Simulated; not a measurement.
# S2CrPd, r2SCAN +U: a self-consistent calculation at fixed positions

Program: an electronic-structure code (development build), plane waves with its own PAW datasets. The cell is a known structure type with other elements put in, at an estimated volume. It was generated, and needn't be a real material.

## Input

Lengths are in Å, energies in eV and positions fractional. Keys for the starting density, mixing and convergence are left out.

```yaml
crystal:
  lattice:
    - [3.55372212, 0.0, 0.0]
    - [-1.77686106, 3.07761616, 0.0]
    - [-1.77686106, 1.02587205, 6.26349161]
  atoms:
    - { symbol: S, position: [0.0, 0.0, 0.0] }
    - { symbol: S, position: [0.13, 0.87, 0.39] }
    - { symbol: Cr, position: [0.74, 0.26, 0.22] }
    - { symbol: Pd, position: [0.26, 0.74, 0.78] }
kpoints:
  mp_grid: { grid: [6, 6, 3], shift: [0.0, 0.0, 0.0] }
magnetization:
  spin_polarized: true
scf:
  occupations: { method: fermi_dirac, width: 0.0222 }
hamiltonian:
  pseudopotentials: { kind: paw }
  xc: r2scan
  hubbard:
    projectors: all-electron-ortho-atomic
    sites: [{ species: Cr, l: d, u_eff: 3.29 }]
basis:
  ecutwfc: 500
```

## Result

- Free energy: -12179.2483 eV per cell, -3044.8121 eV per atom (its zero depends on the PAW datasets)
- Energy extrapolated to zero smearing: -12179.2472 eV per cell
- Valence electrons: 44
- k-points at the start of the run: 34
- Spin: collinear
- Total spin moment of the cell: about 3.1 μB

Electrons near each atom are the smooth valence density's integral over a sphere (radii in Å: S 1.32, Cr 1.40, Pd 1.40). The spheres may overlap, only waves up to 11 Å⁻¹ are summed, and the values aren't ionic charges. The spin moments are the program's own, from other spheres that don't overlap.

| Atom | Electrons | Spin moment, μB |
|---|---|---|
| S 1 | 5.60 | -0.19 |
| S 2 | 5.60 | -0.22 |
| Cr 3 | 13.56 | 3.21 |
| Pd 4 | 17.27 | -0.09 |

Eigenvalues of the Hubbard occupation matrices (spin up; spin down):

- Cr 3 3d: 0.68 0.68 0.95 0.95 0.98; 0.04 0.09 0.09 0.17 0.17

Long-wave Fourier components of the smooth valence density, as its integral over the cell times exp(-iG·r), in electrons:

| h k l | d, Å | Re | Im |
|---|---|---|---|
| 0 0 1 | 6.263 | 6.45 | 0.42 |
| 0 0 2 | 3.132 | -16.9 | 3.67 |
| 1 0 0 | 3.037 | 3.15 | -4.24 |
| 1 -1 -1 | 3.037 | 3.15 | 4.24 |
| 0 1 0 | 3.037 | 3.15 | 4.24 |
| 0 1 1 | 2.925 | -18.2 | -2.22 |
| 1 0 -1 | 2.925 | -18.2 | 2.22 |
| 1 -1 0 | 2.925 | -18.2 | -2.23 |
| 0 1 -1 | 2.574 | 18.1 | 0.27 |
| 1 0 1 | 2.574 | 18.1 | -0.27 |
| 1 -1 -2 | 2.574 | 18.1 | 0.27 |
| 1 0 -2 | 2.381 | -4.75 | 0.17 |
| 0 1 2 | 2.381 | -4.75 | -0.17 |
| 1 -1 1 | 2.381 | -4.75 | -0.18 |

This state isn't known to be the ground state.
